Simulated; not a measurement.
# Nb4Pt4Si4, PBEsol: a self-consistent calculation at fixed positions

Program: an electronic-structure code (development build), plane waves with its own PAW datasets. The cell matches entry 1522281 of the Crystallography Open Database, at 0.998 times its volume per atom.

## Input

Lengths are in Å, energies in eV and positions fractional. Keys for the starting density, mixing and convergence are left out.

```yaml
crystal:
  lattice:
    - [6.40570788, 0.0, 0.0]
    - [0.0, 3.81384916, 0.0]
    - [0.0, 0.0, 7.34992781]
  atoms:
    - { symbol: Nb, position: [0.0264, 0.25, 0.1687] }
    - { symbol: Nb, position: [0.4736, 0.75, 0.6687] }
    - { symbol: Nb, position: [0.5264, 0.25, 0.3313] }
    - { symbol: Nb, position: [0.9736, 0.75, 0.8313] }
    - { symbol: Pt, position: [0.1506, 0.25, 0.5637] }
    - { symbol: Pt, position: [0.3494, 0.75, 0.0637] }
    - { symbol: Pt, position: [0.6506, 0.25, 0.9363] }
    - { symbol: Pt, position: [0.8494, 0.75, 0.4363] }
    - { symbol: Si, position: [0.7706, 0.25, 0.6308] }
    - { symbol: Si, position: [0.7294, 0.75, 0.1308] }
    - { symbol: Si, position: [0.2706, 0.25, 0.8692] }
    - { symbol: Si, position: [0.2294, 0.75, 0.3692] }
kpoints:
  mp_grid: { grid: [3, 5, 3], shift: [0.0, 0.5, 0.0] }
magnetization:
  spin_polarized: false
scf:
  occupations: { method: fermi_dirac, width: 0.0971 }
  lower_state_search: "off"
hamiltonian:
  pseudopotentials: { kind: paw }
  xc: pbesol
basis:
  ecutwfc: 420
```

## Result

- Free energy: -70013.5574 eV per cell, -5834.4631 eV per atom (its zero depends on the PAW datasets)
- Energy extrapolated to zero smearing: -70013.4559 eV per cell
- Valence electrons: 140
- k-points at the start of the run: 12
- Spin: not polarised

Electrons near each atom are the smooth valence density's integral over a sphere (radii in Å: Nb 1.40, Pt 1.40, Si 1.40). The spheres may overlap, only waves up to 11 Å⁻¹ are summed, and the values aren't ionic charges.

| Atom | Electrons |
|---|---|
| Nb 1 | 11.36 |
| Nb 2 | 11.36 |
| Nb 3 | 11.36 |
| Nb 4 | 11.36 |
| Pt 5 | 17.39 |
| Pt 6 | 17.39 |
| Pt 7 | 17.39 |
| Pt 8 | 17.39 |
| Si 9 | 4.11 |
| Si 10 | 4.11 |
| Si 11 | 4.11 |
| Si 12 | 4.11 |

Long-wave Fourier components of the smooth valence density, as its integral over the cell times exp(-iG·r), in electrons:

| h k l | d, Å | Re | Im |
|---|---|---|---|
| 1 0 1 | 4.829 | -13.2 | 0.00 |
| 1 0 -1 | 4.829 | -13.2 | 0.00 |
| 0 0 2 | 3.675 | 17.8 | 0.00 |
| 0 1 1 | 3.385 | -3.72 | 0.00 |
| 0 1 -1 | 3.385 | 3.72 | 0.00 |
| 2 0 0 | 3.203 | 7.86 | 0.00 |
| 1 0 2 | 3.188 | -25.7 | 0.00 |
| 1 0 -2 | 3.188 | 25.7 | 0.00 |
| 1 1 1 | 2.993 | 27.2 | 0.00 |
| 1 1 -1 | 2.993 | 27.2 | 0.00 |
| 1 -1 1 | 2.993 | -27.2 | 0.00 |
| 1 -1 -1 | 2.993 | -27.2 | 0.00 |
| 2 0 1 | 2.936 | 7.48 | 0.00 |
| 2 0 -1 | 2.936 | -7.48 | 0.00 |

This state isn't known to be the ground state.
